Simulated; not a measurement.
# Si2Mn, r2SCAN: a self-consistent calculation at fixed positions

Program: an electronic-structure code (development build), plane waves with its own PAW datasets. The cell is a known structure type with other elements put in, then strained and with its atoms displaced. It was generated, and needn't be a real material.

## Input

Lengths are in Å, energies in eV and positions fractional. Keys for the starting density, mixing and convergence are left out.

```yaml
crystal:
  lattice:
    - [3.454057, 0.002241, 0.039222]
    - [-1.725088, 3.05143, -0.022691]
    - [0.04209, -0.003816, 3.736999]
  atoms:
    - { symbol: Si, position: [0.378406, 0.697884, 0.475408] }
    - { symbol: Si, position: [0.63029, 0.33511, 0.499532] }
    - { symbol: Mn, position: [0.977182, 0.029793, 0.995377] }
kpoints:
  mp_grid: { grid: [6, 6, 5], shift: [0.5, 0.0, 0.0] }
magnetization:
  spin_polarized: false
scf:
  occupations: { method: fermi_dirac }
  lower_state_search: "off"
hamiltonian:
  pseudopotentials: { kind: paw }
  xc: r2scan
basis:
  ecutwfc: 500
```

## Result

- Free energy: -5176.3729 eV per cell, -1725.4576 eV per atom (its zero depends on the PAW datasets)
- Energy extrapolated to zero smearing: -5176.2883 eV per cell
- Valence electrons: 23
- k-points at the start of the run: 90
- Spin: not polarised

Electrons near each atom are the smooth valence density's integral over a sphere (radii in Å: Si 1.40, Mn 1.40). The spheres may overlap, only waves up to 11 Å⁻¹ are summed, and the values aren't ionic charges.

| Atom | Electrons |
|---|---|
| Si 1 | 4.56 |
| Si 2 | 4.54 |
| Mn 3 | 14.44 |

Long-wave Fourier components of the smooth valence density, as its integral over the cell times exp(-iG·r), in electrons:

| h k l | d, Å | Re | Im |
|---|---|---|---|
| 0 0 1 | 3.736 | 8.08 | 0.04 |
| 0 1 0 | 3.053 | 9.41 | -1.88 |
| 1 0 0 | 3.007 | 8.69 | 1.58 |
| 1 -1 0 | 3.004 | 9.15 | 3.39 |
| 0 1 -1 | 2.366 | 8.88 | -1.94 |
| 1 -1 1 | 2.365 | 8.53 | 3.15 |
| 1 0 1 | 2.365 | 9.29 | 1.55 |
| 0 1 1 | 2.361 | 9.07 | -1.40 |
| 1 0 -1 | 2.322 | 9.20 | 0.93 |
| 1 -1 -1 | 2.318 | 8.40 | 2.59 |
| 0 0 2 | 1.868 | 6.96 | 0.40 |
| 1 1 0 | 1.754 | 6.19 | -0.24 |
| 1 -2 0 | 1.752 | 5.17 | 3.15 |
| 2 -1 0 | 1.727 | 5.30 | 2.91 |

This state isn't known to be the ground state.
